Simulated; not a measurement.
# Ti2Cl2O2IrMn3N, a composed functional: a self-consistent calculation at fixed positions

Program: an electronic-structure code (development build), plane waves with its own PAW datasets. The cell is a stack of two films. It was generated, and needn't be a real material.

## Input

Lengths are in Å, energies in eV and positions fractional. Keys for the starting density, mixing and convergence are left out.

```yaml
crystal:
  lattice:
    - [3.567145, -0.083346, 0.034731]
    - [0.088031, -3.831887, 0.000268]
    - [0.115882, -0.000847, 12.53494]
  atoms:
    - { symbol: Ti, position: [0.970786, 0.927144, 0.373865], spin: 1.0 }
    - { symbol: Ti, position: [0.469206, 0.385417, 0.225247], spin: -1.0 }
    - { symbol: Cl, position: [0.458867, 0.874647, 0.495865] }
    - { symbol: Cl, position: [0.937788, 0.367417, 0.108587] }
    - { symbol: O, position: [0.438921, 0.866451, 0.247377] }
    - { symbol: O, position: [0.987957, 0.368604, 0.350488] }
    - { symbol: Ir, position: [0.884523, 0.273849, 0.87854], spin: -1.0 }
    - { symbol: Mn, position: [0.384623, 0.779399, 0.882419], spin: 4.5 }
    - { symbol: Mn, position: [0.371255, 0.315357, 0.701402], spin: -4.5 }
    - { symbol: Mn, position: [0.860951, 0.757276, 0.714748], spin: -4.5 }
    - { symbol: "N", position: [0.345543, 0.78189, 0.717444] }
kpoints:
  mp_grid: { grid: [5, 5, 2], shift: [0.5, 0.5, 0.0] }
magnetization:
  spin_polarized: true
scf:
  occupations: { method: gaussian, width: 0.1971 }
hamiltonian:
  pseudopotentials: { kind: paw }
  xc: { exchange: r2scan, correlation: pbe }
basis:
  ecutwfc: 500
```

## Result

- Free energy: -32363.0638 eV per cell, -2942.0967 eV per atom (its zero depends on the PAW datasets)
- Energy extrapolated to zero smearing: -32363.0283 eV per cell
- Valence electrons: 117
- k-points at the start of the run: 26
- Spin: collinear
- Total spin moment of the cell: about 2.6 μB

Electrons near each atom are the smooth valence density's integral over a sphere (radii in Å: Ti 1.40, Cl 1.28, O 0.95, Ir 1.40, Mn 1.40, N 1.02). The spheres may overlap, only waves up to 11 Å⁻¹ are summed, and the values aren't ionic charges. The spin moments are the program's own, from other spheres that don't overlap.

| Atom | Electrons | Spin moment, μB |
|---|---|---|
| Ti 1 | 11.62 | -0.61 |
| Ti 2 | 11.44 | -0.70 |
| Cl 3 | 6.37 | 0.00 |
| Cl 4 | 6.39 | 0.01 |
| O 5 | 5.78 | 0.04 |
| O 6 | 5.83 | 0.03 |
| Ir 7 | 15.97 | 0.09 |
| Mn 8 | 14.38 | 3.64 |
| Mn 9 | 14.89 | 3.08 |
| Mn 10 | 15.49 | -2.74 |
| N 11 | 5.41 | -0.01 |

Long-wave Fourier components of the smooth valence density, as its integral over the cell times exp(-iG·r), in electrons:

| h k l | d, Å | Re | Im |
|---|---|---|---|
| 0 0 1 | 12.533 | 2.92 | 19.5 |
| 0 0 2 | 6.267 | -35.9 | 19.9 |
| 0 0 3 | 4.178 | 3.51 | -0.55 |
| 0 1 0 | 3.829 | -1.67 | 2.40 |
| 0 1 -1 | 3.662 | 0.28 | -6.13 |
| 0 1 1 | 3.661 | -16.5 | -8.00 |
| 1 0 0 | 3.564 | -2.34 | -3.50 |
| 1 0 1 | 3.445 | -0.38 | 0.21 |
| 1 0 -1 | 3.411 | -2.69 | 3.70 |
| 0 1 -2 | 3.268 | 12.1 | -10.6 |
| 0 1 2 | 3.267 | 4.08 | 10.8 |
| 0 0 4 | 3.133 | -8.29 | 24.5 |
| 1 0 2 | 3.123 | 5.35 | 16.0 |
| 1 0 -2 | 3.073 | 10.6 | -8.77 |

This state isn't known to be the ground state.
